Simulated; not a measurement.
# O10RbNb3Sr2, r2SCAN: a self-consistent calculation at fixed positions

Program: an electronic-structure code (development build), plane waves with its own PAW datasets. The cell is strained, with displaced atoms. It was generated, and needn't be a real material.

## Input

Lengths are in Å, energies in eV and positions fractional. Keys for the starting density, mixing and convergence are left out.

```yaml
crystal:
  lattice:
    - [3.98193461, 0.10841772, 0.05752836]
    - [0.10841772, 3.91586795, -0.0737157]
    - [0.22558432, -0.28905927, 14.99843882]
  atoms:
    - { symbol: O, position: [0.99764682, 0.49390663, 0.27185098] }
    - { symbol: O, position: [0.48779223, 0.98534114, 0.27085817] }
    - { symbol: O, position: [0.04051249, 0.48991176, 0.7389839] }
    - { symbol: O, position: [0.52031722, 0.99227571, 0.74022729] }
    - { symbol: O, position: [0.01839373, 0.04470433, 0.41651111] }
    - { symbol: O, position: [0.0330096, 0.0311361, 0.59643768] }
    - { symbol: Rb, position: [0.46663536, 0.52677892, 0.50090726] }
    - { symbol: O, position: [0.96494214, 0.51589283, 0.00262608] }
    - { symbol: O, position: [0.49213491, 0.00597075, 0.98743597] }
    - { symbol: Nb, position: [0.0007941, 0.00561407, 0.99226671] }
    - { symbol: Nb, position: [0.99421337, 0.99549092, 0.28872116] }
    - { symbol: Nb, position: [0.97488897, 0.97458913, 0.70844873] }
    - { symbol: Sr, position: [0.50931727, 0.50857166, 0.14409031] }
    - { symbol: Sr, position: [0.48326498, 0.52328289, 0.85620172] }
    - { symbol: O, position: [0.0222056, 0.95814926, 0.11890402] }
    - { symbol: O, position: [0.98706986, 0.99297572, 0.86342417] }
kpoints:
  mp_grid: { grid: [5, 5, 2], shift: [0.5, 0.5, 0.5] }
magnetization:
  spin_polarized: false
scf:
  occupations: { method: fermi_dirac, width: 0.0517 }
  lower_state_search: "off"
hamiltonian:
  pseudopotentials: { kind: paw }
  xc: r2scan
basis:
  ecutwfc: 500
```

## Result

- Free energy: -29786.0456 eV per cell, -1861.6278 eV per atom (its zero depends on the PAW datasets)
- Energy extrapolated to zero smearing: -29786.0456 eV per cell
- Valence electrons: 128
- k-points at the start of the run: 25
- Spin: not polarised

Electrons near each atom are the smooth valence density's integral over a sphere (radii in Å: O 0.95, Rb 1.40, Nb 1.40, Sr 1.40). The spheres may overlap, only waves up to 11 Å⁻¹ are summed, and the values aren't ionic charges.

| Atom | Electrons |
|---|---|
| O 1 | 5.81 |
| O 2 | 5.79 |
| O 3 | 5.79 |
| O 4 | 5.81 |
| O 5 | 5.60 |
| O 6 | 5.81 |
| Rb 7 | 7.46 |
| O 8 | 5.84 |
| O 9 | 5.82 |
| Nb 10 | 12.26 |
| Nb 11 | 11.82 |
| Nb 12 | 12.41 |
| Sr 13 | 8.01 |
| Sr 14 | 8.06 |
| O 15 | 5.76 |
| O 16 | 5.77 |

Long-wave Fourier components of the smooth valence density, as its integral over the cell times exp(-iG·r), in electrons:

| h k l | d, Å | Re | Im |
|---|---|---|---|
| 0 0 1 | 14.985 | 17.1 | 1.96 |
| 0 0 2 | 7.492 | -11.5 | 2.57 |
| 0 0 3 | 4.995 | 14.0 | 0.62 |
| 1 0 0 | 3.976 | 28.0 | -1.94 |
| 0 1 0 | 3.909 | 27.8 | 3.05 |
| 1 0 1 | 3.873 | 0.16 | 2.99 |
| 0 1 -1 | 3.819 | 1.33 | 0.96 |
| 1 0 -1 | 3.814 | 0.85 | 2.24 |
| 0 1 1 | 3.747 | 0.37 | 4.33 |
| 0 0 4 | 3.746 | 23.6 | -0.69 |
| 1 0 2 | 3.558 | -4.30 | -2.00 |
| 0 1 -2 | 3.523 | -5.68 | -3.05 |
| 1 0 -2 | 3.468 | -3.82 | -0.65 |
| 0 1 2 | 3.411 | -2.80 | -0.52 |

This state isn't known to be the ground state.
